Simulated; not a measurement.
# Ge4Yb, PBE: a self-consistent calculation at fixed positions

Program: an electronic-structure code (development build), plane waves with its own PAW datasets. The cell is a known structure type with other elements put in, then strained and with its atoms displaced. It was generated, and needn't be a real material.

## Input

Lengths are in Å, energies in eV and positions fractional. Keys for the starting density, mixing and convergence are left out.

```yaml
crystal:
  lattice:
    - [0.053997, 4.485307, -0.028151]
    - [4.37183, 0.053997, 0.046113]
    - [2.157069, 2.303744, -5.424825]
  atoms:
    - { symbol: Ge, position: [0.384739, 0.383486, 0.233906] }
    - { symbol: Ge, position: [0.614472, 0.62554, 0.763411] }
    - { symbol: Yb, position: [0.978691, 0.012772, 0.999308] }
    - { symbol: Ge, position: [0.742956, 0.235477, 0.503267] }
    - { symbol: Ge, position: [0.260014, 0.753348, 0.490862] }
kpoints:
  mp_grid: { grid: [4, 5, 4], shift: [0.5, 0.0, 0.0] }
magnetization:
  spin_polarized: false
scf:
  occupations: { method: fermi_dirac }
  lower_state_search: "off"
hamiltonian:
  pseudopotentials: { kind: paw }
  xc: pbe
basis:
  ecutwfc: 420
```

## Result

- Free energy: -30975.1630 eV per cell, -6195.0326 eV per atom (its zero depends on the PAW datasets)
- Energy extrapolated to zero smearing: -30975.1105 eV per cell
- Valence electrons: 80
- k-points at the start of the run: 40
- Spin: not polarised

Electrons near each atom are the smooth valence density's integral over a sphere (radii in Å: Ge 1.40, Yb 1.40). The spheres may overlap, only waves up to 11 Å⁻¹ are summed, and the values aren't ionic charges.

| Atom | Electrons |
|---|---|
| Ge 1 | 13.03 |
| Ge 2 | 13.01 |
| Yb 3 | 21.92 |
| Ge 4 | 12.91 |
| Ge 5 | 12.91 |

Long-wave Fourier components of the smooth valence density, as its integral over the cell times exp(-iG·r), in electrons:

| h k l | d, Å | Re | Im |
|---|---|---|---|
| 0 0 1 | 5.433 | -1.36 | -0.34 |
| 1 0 1 | 4.164 | 2.88 | 2.48 |
| 1 0 0 | 4.126 | 0.81 | 2.54 |
| 0 1 0 | 4.084 | 3.99 | -1.03 |
| 0 1 1 | 4.025 | 1.69 | -1.13 |
| 1 1 1 | 3.169 | 17.0 | -0.24 |
| 1 -1 0 | 3.092 | 16.3 | 5.04 |
| 1 0 2 | 2.836 | 27.7 | 2.50 |
| 0 1 -1 | 2.818 | 25.5 | -1.79 |
| 1 0 -1 | 2.800 | 28.2 | 1.93 |
| 0 1 2 | 2.760 | 25.9 | -1.27 |
| 1 1 0 | 2.744 | 35.4 | 1.26 |
| 1 1 2 | 2.730 | 35.4 | 2.09 |
| 0 0 2 | 2.716 | 15.6 | 0.50 |

This state isn't known to be the ground state.
